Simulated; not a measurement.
# Cs4, PBE: a self-consistent calculation at fixed positions

Program: an electronic-structure code (development build), plane waves with its own PAW datasets. The cell is strained, with displaced atoms. It was generated, and needn't be a real material.

## Input

Lengths are in Å, energies in eV and positions fractional. Keys for the starting density, mixing and convergence are left out.

```yaml
crystal:
  lattice:
    - [-3.279074, 3.179, 6.382543]
    - [3.425028, -3.232495, 6.482267]
    - [3.317412, 3.171109, 0.023115]
  atoms:
    - { symbol: Cs, position: [0.003251, 0.975617, 0.006976] }
    - { symbol: Cs, position: [0.003797, 0.471524, 0.484364] }
    - { symbol: Cs, position: [0.471617, 0.007818, 0.478642] }
    - { symbol: Cs, position: [0.497822, 0.493652, 0.029651] }
kpoints:
  mp_grid: { grid: [3, 3, 4], shift: [0.0, 0.0, 0.5] }
magnetization:
  spin_polarized: false
scf:
  occupations: { method: fermi_dirac, width: 0.023 }
  lower_state_search: "off"
hamiltonian:
  pseudopotentials: { kind: paw }
  xc: pbe
basis:
  ecutwfc: 420
```

## Result

- Free energy: -22682.0006 eV per cell, -5670.5001 eV per atom (its zero depends on the PAW datasets)
- Energy extrapolated to zero smearing: -22681.9954 eV per cell
- Valence electrons: 36
- k-points at the start of the run: 18
- Spin: not polarised

Electrons near each atom are the smooth valence density's integral over a sphere (radii in Å: Cs 1.40). The spheres may overlap, only waves up to 11 Å⁻¹ are summed, and the values aren't ionic charges.

| Atom | Electrons |
|---|---|
| Cs 1 | 6.67 |
| Cs 2 | 6.67 |
| Cs 3 | 6.67 |
| Cs 4 | 6.67 |

Long-wave Fourier components of the smooth valence density, as its integral over the cell times exp(-iG·r), in electrons:

| h k l | d, Å | Re | Im |
|---|---|---|---|
| 0 1 0 | 7.595 | 0.03 | -0.83 |
| 1 0 0 | 7.443 | 0.11 | -1.69 |
| 1 1 0 | 6.431 | 0.07 | -0.64 |
| 1 -1 0 | 4.633 | 0.17 | -1.18 |
| 0 0 1 | 4.585 | -0.02 | -2.41 |
| 0 1 1 | 4.000 | -0.14 | 2.03 |
| 1 0 -1 | 3.958 | 0.12 | -0.05 |
| 1 2 0 | 3.923 | -0.40 | 1.97 |
| 2 1 0 | 3.860 | -0.19 | 0.96 |
| 0 1 -1 | 3.854 | 0.09 | 1.03 |
| 1 0 1 | 3.851 | -0.14 | 1.50 |
| 0 2 0 | 3.798 | 16.7 | 2.72 |
| 1 1 1 | 3.750 | 16.6 | 1.98 |
| 2 0 0 | 3.721 | 16.5 | 1.21 |

This state isn't known to be the ground state.
